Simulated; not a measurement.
# K4O6Te2, PBE: a self-consistent calculation at fixed positions

Program: an electronic-structure code (development build), plane waves with its own PAW datasets. The cell is strained, with displaced atoms. It was generated, and needn't be a real material.

## Input

Lengths are in Å, energies in eV and positions fractional. Keys for the starting density, mixing and convergence are left out.

```yaml
crystal:
  lattice:
    - [3.266204, 5.39909, 0.030191]
    - [-3.149107, 5.331484, 0.06772]
    - [-0.04225, 0.063641, 7.032724]
  atoms:
    - { symbol: K, position: [0.006391, 0.987093, 0.010107] }
    - { symbol: O, position: [0.284715, 0.119433, 0.267101] }
    - { symbol: O, position: [0.668104, 0.223542, 0.276427] }
    - { symbol: O, position: [0.156414, 0.627017, 0.247776] }
    - { symbol: O, position: [0.746614, 0.881135, 0.736572] }
    - { symbol: O, position: [0.391262, 0.729874, 0.738724] }
    - { symbol: O, position: [0.880841, 0.394754, 0.745263] }
    - { symbol: K, position: [0.357594, 0.326673, 0.617979] }
    - { symbol: K, position: [0.651383, 0.684311, 0.355361] }
    - { symbol: Te, position: [0.347466, 0.325531, 0.162006] }
    - { symbol: Te, position: [0.665638, 0.654581, 0.855076] }
    - { symbol: K, position: [0.99079, 0.989195, 0.492341] }
kpoints:
  mp_grid: { grid: [3, 4, 3], shift: [0.0, 0.5, 0.5] }
magnetization:
  spin_polarized: false
scf:
  occupations: { method: fermi_dirac }
  lower_state_search: "off"
hamiltonian:
  pseudopotentials: { kind: paw }
  xc: pbe
basis:
  ecutwfc: 420
```

## Result

- Free energy: -23516.5797 eV per cell, -1959.7150 eV per atom (its zero depends on the PAW datasets)
- Energy extrapolated to zero smearing: -23516.5797 eV per cell
- Valence electrons: 104
- k-points at the start of the run: 18
- Spin: not polarised

Electrons near each atom are the smooth valence density's integral over a sphere (radii in Å: K 1.40, O 0.95, Te 1.40). The spheres may overlap, only waves up to 11 Å⁻¹ are summed, and the values aren't ionic charges.

| Atom | Electrons |
|---|---|
| K 1 | 7.87 |
| O 2 | 5.92 |
| O 3 | 5.64 |
| O 4 | 5.77 |
| O 5 | 5.69 |
| O 6 | 5.78 |
| O 7 | 5.81 |
| K 8 | 7.84 |
| K 9 | 7.84 |
| Te 10 | 15.52 |
| Te 11 | 15.48 |
| K 12 | 7.91 |

Long-wave Fourier components of the smooth valence density, as the integral over the cell of the density times exp(-iG·r), in electrons:

| h k l | d, Å | Re | Im |
|---|---|---|---|
| 0 0 1 | 7.032 | 2.85 | -2.46 |
| 1 0 0 | 5.558 | -9.60 | 1.69 |
| 0 1 0 | 5.453 | -4.91 | 1.07 |
| 1 1 0 | 5.364 | -3.48 | 1.90 |
| 1 0 -1 | 4.362 | 18.1 | -0.63 |
| 1 0 1 | 4.358 | -20.4 | 1.47 |
| 0 1 1 | 4.351 | -22.5 | -1.50 |
| 1 1 1 | 4.303 | 17.4 | -3.39 |
| 0 1 -1 | 4.269 | 14.5 | 5.20 |
| 1 1 -1 | 4.227 | -21.4 | -1.81 |
| 0 0 2 | 3.516 | -25.8 | 1.13 |
| 1 -1 0 | 3.207 | 29.8 | -0.34 |
| 2 1 0 | 3.152 | 32.9 | 0.54 |
| 1 2 0 | 3.095 | 30.3 | 5.43 |

This state isn't known to be the ground state.
